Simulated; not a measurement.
# Er3C6, a composed functional +U: a self-consistent calculation at fixed positions

Program: an electronic-structure code (development build), plane waves with its own PAW datasets. The cell is disordered. It was generated, and needn't be a real material.

## Input

Lengths are in Å, energies in eV and positions fractional. Keys for the starting density, mixing and convergence are left out.

```yaml
crystal:
  lattice:
    - [5.104436, 0.18635, -0.045817]
    - [0.814777, 5.275197, -1.0713]
    - [-0.195358, 0.089141, 4.71411]
  atoms:
    - { symbol: Er, position: [0.928027, 0.463838, 0.367873] }
    - { symbol: Er, position: [0.620187, 0.994136, 0.701779] }
    - { symbol: Er, position: [0.366974, 0.718992, 0.131365] }
    - { symbol: C, position: [0.225837, 0.74384, 0.629866] }
    - { symbol: C, position: [0.820735, 0.381935, 0.845138] }
    - { symbol: C, position: [0.518384, 0.481021, 0.646105] }
    - { symbol: C, position: [0.324472, 0.184624, 0.120703] }
    - { symbol: C, position: [0.669057, 0.115251, 0.229682] }
    - { symbol: C, position: [0.172714, 0.375217, 0.818785] }
kpoints:
  mp_grid: { grid: [4, 4, 4], shift: [0.5, 0.0, 0.0] }
magnetization:
  spin_polarized: false
scf:
  occupations: { method: fermi_dirac }
hamiltonian:
  pseudopotentials: { kind: paw }
  xc: { exchange: b88, correlation: vwn5 }
  hubbard:
    projectors: all-electron-ortho-atomic
    sites: [{ species: Er, l: f, u_eff: 2.46 }]
basis:
  ecutwfc: 420
```

## Result

- Free energy: -38120.0448 eV per cell, -4235.5605 eV per atom (its zero depends on the PAW datasets)
- Energy extrapolated to zero smearing: -38119.9369 eV per cell
- Valence electrons: 90
- k-points at the start of the run: 32
- Spin: not polarised

Electrons near each atom are the smooth valence density's integral over a sphere (radii in Å: Er 1.40, C 1.06). The spheres may overlap, only waves up to 11 Å⁻¹ are summed, and the values aren't ionic charges.

| Atom | Electrons |
|---|---|
| Er 1 | 20.26 |
| Er 2 | 20.18 |
| Er 3 | 20.22 |
| C 4 | 3.56 |
| C 5 | 3.63 |
| C 6 | 3.56 |
| C 7 | 3.56 |
| C 8 | 3.54 |
| C 9 | 3.50 |

Eigenvalues of the Hubbard occupation matrices (for one spin):

- Er 1 4f: 0.03 0.88 0.96 0.97 0.98 0.99 0.99
- Er 2 4f: 0.04 0.89 0.96 0.97 0.99 0.99 0.99
- Er 3 4f: 0.03 0.92 0.94 0.98 0.99 0.99 0.99

Long-wave Fourier components of the smooth valence density, as its integral over the cell times exp(-iG·r), in electrons:

| h k l | d, Å | Re | Im |
|---|---|---|---|
| 0 1 0 | 5.263 | -7.52 | 7.75 |
| 1 0 0 | 5.018 | -12.1 | 4.06 |
| 0 0 1 | 4.637 | -3.57 | -4.33 |
| 1 1 0 | 4.012 | -9.72 | -6.65 |
| 0 1 -1 | 3.836 | -1.73 | -13.9 |
| 1 0 -1 | 3.433 | -0.63 | -3.87 |
| 1 0 1 | 3.379 | -23.0 | -26.3 |
| 1 -1 0 | 3.342 | -38.2 | 19.5 |
| 1 1 -1 | 3.285 | 34.0 | 5.49 |
| 0 1 1 | 3.207 | 10.2 | 27.1 |
| 1 -1 1 | 2.854 | 2.12 | 13.5 |
| 1 1 1 | 2.833 | -3.66 | -10.6 |
| 0 2 0 | 2.631 | 12.0 | 2.48 |
| 1 -1 -1 | 2.588 | 10.2 | -0.28 |

This state isn't known to be the ground state.
